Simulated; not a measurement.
# Ti2Li5, r2SCAN: a self-consistent calculation at fixed positions

Program: an electronic-structure code (development build), plane waves with its own PAW datasets. The cell is a known structure type with other elements put in, at an estimated volume. It was generated, and needn't be a real material.

## Input

Lengths are in Å, energies in eV and positions fractional. Keys for the starting density, mixing and convergence are left out.

```yaml
crystal:
  lattice:
    - [2.17697319, 3.77062788, 0.0]
    - [-2.17697319, 3.77062788, 0.0]
    - [0.0, -2.51375192, 6.07164178]
  atoms:
    - { symbol: Ti, position: [0.0727, 0.0727, 0.2181], spin: 1.0 }
    - { symbol: Ti, position: [0.9273, 0.9273, 0.7819], spin: 1.0 }
    - { symbol: Li, position: [0.5, 0.5, 0.5] }
    - { symbol: Li, position: [0.21, 0.21, 0.63] }
    - { symbol: Li, position: [0.79, 0.79, 0.37] }
    - { symbol: Li, position: [0.352, 0.352, 0.056] }
    - { symbol: Li, position: [0.648, 0.648, 0.944] }
kpoints:
  mp_grid: { grid: [5, 5, 3], shift: [0.5, 0.5, 0.5] }
magnetization:
  spin_polarized: true
scf:
  occupations: { method: fermi_dirac }
hamiltonian:
  pseudopotentials: { kind: paw }
  xc: r2scan
basis:
  ecutwfc: 500
```

## Result

- Free energy: -6030.4307 eV per cell, -861.4901 eV per atom (its zero depends on the PAW datasets)
- Energy extrapolated to zero smearing: -6030.3347 eV per cell
- Valence electrons: 39
- k-points at the start of the run: 24
- Spin: collinear
- Total spin moment of the cell: about 4.0 μB

Electrons near each atom are the smooth valence density's integral over a sphere (radii in Å: Ti 1.40, Li 1.40). The spheres may overlap, only waves up to 11 Å⁻¹ are summed, and the values aren't ionic charges. The spin moments are the program's own, from other spheres that don't overlap.

| Atom | Electrons | Spin moment, μB |
|---|---|---|
| Ti 1 | 10.73 | 1.19 |
| Ti 2 | 10.73 | 1.19 |
| Li 3 | 2.93 | 0.06 |
| Li 4 | 3.06 | 0.05 |
| Li 5 | 3.06 | 0.05 |
| Li 6 | 3.02 | 0.06 |
| Li 7 | 3.02 | 0.06 |

Long-wave Fourier components of the smooth valence density, as its integral over the cell times exp(-iG·r), in electrons:

| h k l | d, Å | Re | Im |
|---|---|---|---|
| 0 0 1 | 6.072 | 2.88 | 0.00 |
| 0 1 0 | 3.692 | 11.4 | 0.00 |
| 1 0 0 | 3.692 | 11.4 | 0.00 |
| 1 1 -1 | 3.692 | 11.4 | 0.00 |
| 0 1 -1 | 3.484 | 7.18 | 0.00 |
| 1 0 -1 | 3.484 | 7.18 | 0.00 |
| 1 1 0 | 3.484 | 7.17 | 0.00 |
| 0 0 2 | 3.036 | -8.70 | 0.00 |
| 0 1 1 | 2.904 | -2.76 | 0.00 |
| 1 0 1 | 2.904 | -2.76 | 0.00 |
| 1 1 -2 | 2.904 | -2.76 | 0.00 |
| 0 1 -2 | 2.620 | -6.63 | 0.00 |
| 1 0 -2 | 2.620 | -6.63 | 0.00 |
| 1 1 1 | 2.620 | -6.63 | 0.00 |

This state isn't known to be the ground state.
